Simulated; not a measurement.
# O4Na4Cu4, PBE: a self-consistent calculation at fixed positions

Program: an electronic-structure code (development build), plane waves with its own PAW datasets. The cell is strained, with displaced atoms. It was generated, and needn't be a real material.

## Input

Lengths are in Å, energies in eV and positions fractional. Keys for the starting density, mixing and convergence are left out.

```yaml
crystal:
  lattice:
    - [-0.104248, -0.071794, 4.734655]
    - [4.547565, -4.639843, 2.336511]
    - [4.51318, 4.50121, -2.534485]
  atoms:
    - { symbol: O, position: [0.966777, 0.287635, 0.298229] }
    - { symbol: O, position: [0.300497, 0.703792, 0.294853] }
    - { symbol: O, position: [0.986795, 0.707691, 0.723396] }
    - { symbol: O, position: [0.672541, 0.299751, 0.721818] }
    - { symbol: Na, position: [0.212876, 0.327077, 0.675591] }
    - { symbol: Na, position: [0.491992, 0.313205, 0.335846] }
    - { symbol: Na, position: [0.809242, 0.670639, 0.319792] }
    - { symbol: Na, position: [0.495402, 0.677424, 0.66617] }
    - { symbol: Cu, position: [0.176863, 0.96182, 0.310757] }
    - { symbol: Cu, position: [0.157657, 0.713161, 0.009178] }
    - { symbol: Cu, position: [0.827427, 0.031979, 0.721778] }
    - { symbol: Cu, position: [0.865505, 0.280034, 0.991591] }
kpoints:
  mp_grid: { grid: [4, 3, 3], shift: [0.5, 0.0, 0.0] }
magnetization:
  spin_polarized: false
scf:
  occupations: { method: fermi_dirac }
  lower_state_search: "off"
hamiltonian:
  pseudopotentials: { kind: paw }
  xc: pbe
basis:
  ecutwfc: 420
```

## Result

- Free energy: -34716.3310 eV per cell, -2893.0276 eV per atom (its zero depends on the PAW datasets)
- Energy extrapolated to zero smearing: -34716.3306 eV per cell
- Valence electrons: 136
- k-points at the start of the run: 18
- Spin: not polarised

Electrons near each atom are the smooth valence density's integral over a sphere (radii in Å: O 0.95, Na 1.40, Cu 1.40). The spheres may overlap, only waves up to 11 Å⁻¹ are summed, and the values aren't ionic charges.

| Atom | Electrons |
|---|---|
| O 1 | 5.58 |
| O 2 | 5.78 |
| O 3 | 5.62 |
| O 4 | 5.81 |
| Na 5 | 8.52 |
| Na 6 | 8.33 |
| Na 7 | 8.35 |
| Na 8 | 8.37 |
| Cu 9 | 19.15 |
| Cu 10 | 19.26 |
| Cu 11 | 18.99 |
| Cu 12 | 19.25 |

Long-wave Fourier components of the smooth valence density, as the integral over the cell of the density times exp(-iG·r), in electrons:

| h k l | d, Å | Re | Im |
|---|---|---|---|
| 0 1 0 | 6.508 | 6.44 | 0.24 |
| 0 0 1 | 6.305 | 4.89 | 1.18 |
| 0 1 -1 | 4.531 | -16.8 | -1.03 |
| 0 1 1 | 4.525 | 0.52 | 0.03 |
| 1 0 -1 | 4.271 | 45.5 | 2.98 |
| 1 1 -1 | 4.248 | 41.5 | 1.47 |
| 1 0 0 | 4.140 | 30.5 | -1.34 |
| 1 1 0 | 4.117 | 41.8 | 0.78 |
| 0 2 0 | 3.254 | -32.9 | -0.82 |
| 0 0 2 | 3.153 | -26.5 | 6.81 |
| 1 -1 -1 | 3.139 | -0.15 | 1.67 |
| 1 0 -2 | 3.137 | 1.42 | -9.00 |
| 1 1 -2 | 3.129 | -7.50 | -8.86 |
| 1 2 -1 | 3.112 | -16.2 | 0.71 |

This state isn't known to be the ground state.
